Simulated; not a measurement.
# Rb4CdAs2, r2SCAN: a self-consistent calculation at fixed positions

Program: an electronic-structure code (development build), plane waves with its own PAW datasets. The cell is a known structure type with other elements put in, at an estimated volume. It was generated, and needn't be a real material.

## Input

Lengths are in Å, energies in eV and positions fractional. Keys for the starting density, mixing and convergence are left out.

```yaml
crystal:
  lattice:
    - [6.079762, 0.0, 0.0]
    - [3.039458, 5.26596, 0.0]
    - [3.039744, 1.75532, 9.464144]
  atoms:
    - { symbol: Rb, position: [0.7912, 0.7912, 0.6264] }
    - { symbol: Rb, position: [0.2088, 0.2088, 0.3736] }
    - { symbol: Rb, position: [0.61521, 0.61521, 0.15437] }
    - { symbol: Rb, position: [0.38479, 0.38479, 0.84563] }
    - { symbol: Cd, position: [0.0, 0.0, 0.0] }
    - { symbol: As, position: [0.91465, 0.91465, 0.25605] }
    - { symbol: As, position: [0.08535, 0.08535, 0.74395] }
kpoints:
  mp_grid: { grid: [4, 4, 2], shift: [0.0, 0.0, 0.5] }
magnetization:
  spin_polarized: false
scf:
  occupations: { method: methfessel_paxton, width: 0.0249 }
  lower_state_search: "off"
hamiltonian:
  pseudopotentials: { kind: paw }
  xc: r2scan
basis:
  ecutwfc: 500
```

## Result

- Free energy: -31112.9964 eV per cell, -4444.7138 eV per atom (its zero depends on the PAW datasets)
- Energy extrapolated to zero smearing: -31112.9964 eV per cell
- Valence electrons: 86
- k-points at the start of the run: 16
- Spin: not polarised

Electrons near each atom are the smooth valence density's integral over a sphere (radii in Å: Rb 1.40, Cd 1.40, As 1.40). The spheres may overlap, only waves up to 11 Å⁻¹ are summed, and the values aren't ionic charges.

| Atom | Electrons |
|---|---|
| Rb 1 | 7.46 |
| Rb 2 | 7.46 |
| Rb 3 | 7.46 |
| Rb 4 | 7.46 |
| Cd 5 | 18.92 |
| As 6 | 14.04 |
| As 7 | 14.04 |

Long-wave Fourier components of the smooth valence density, as the integral over the cell of the density times exp(-iG·r), in electrons:

| h k l | d, Å | Re | Im |
|---|---|---|---|
| 0 0 1 | 9.464 | 15.8 | 0.00 |
| 0 1 0 | 5.178 | 33.5 | 0.00 |
| 1 0 0 | 5.177 | 33.5 | 0.00 |
| 1 1 1 | 5.177 | 33.5 | 0.00 |
| 0 1 1 | 4.937 | 19.8 | 0.00 |
| 1 0 1 | 4.937 | 19.8 | 0.00 |
| 1 1 0 | 4.937 | 19.8 | 0.00 |
| 0 0 2 | 4.732 | -13.9 | 0.00 |
| 0 1 -1 | 4.229 | -2.62 | 0.00 |
| 1 0 -1 | 4.229 | -2.62 | 0.00 |
| 1 1 2 | 4.229 | -2.62 | 0.00 |
| 0 1 2 | 3.861 | 14.5 | 0.00 |
| 1 0 2 | 3.861 | 14.5 | 0.00 |
| 1 1 -1 | 3.861 | 14.5 | 0.00 |

This state isn't known to be the ground state.
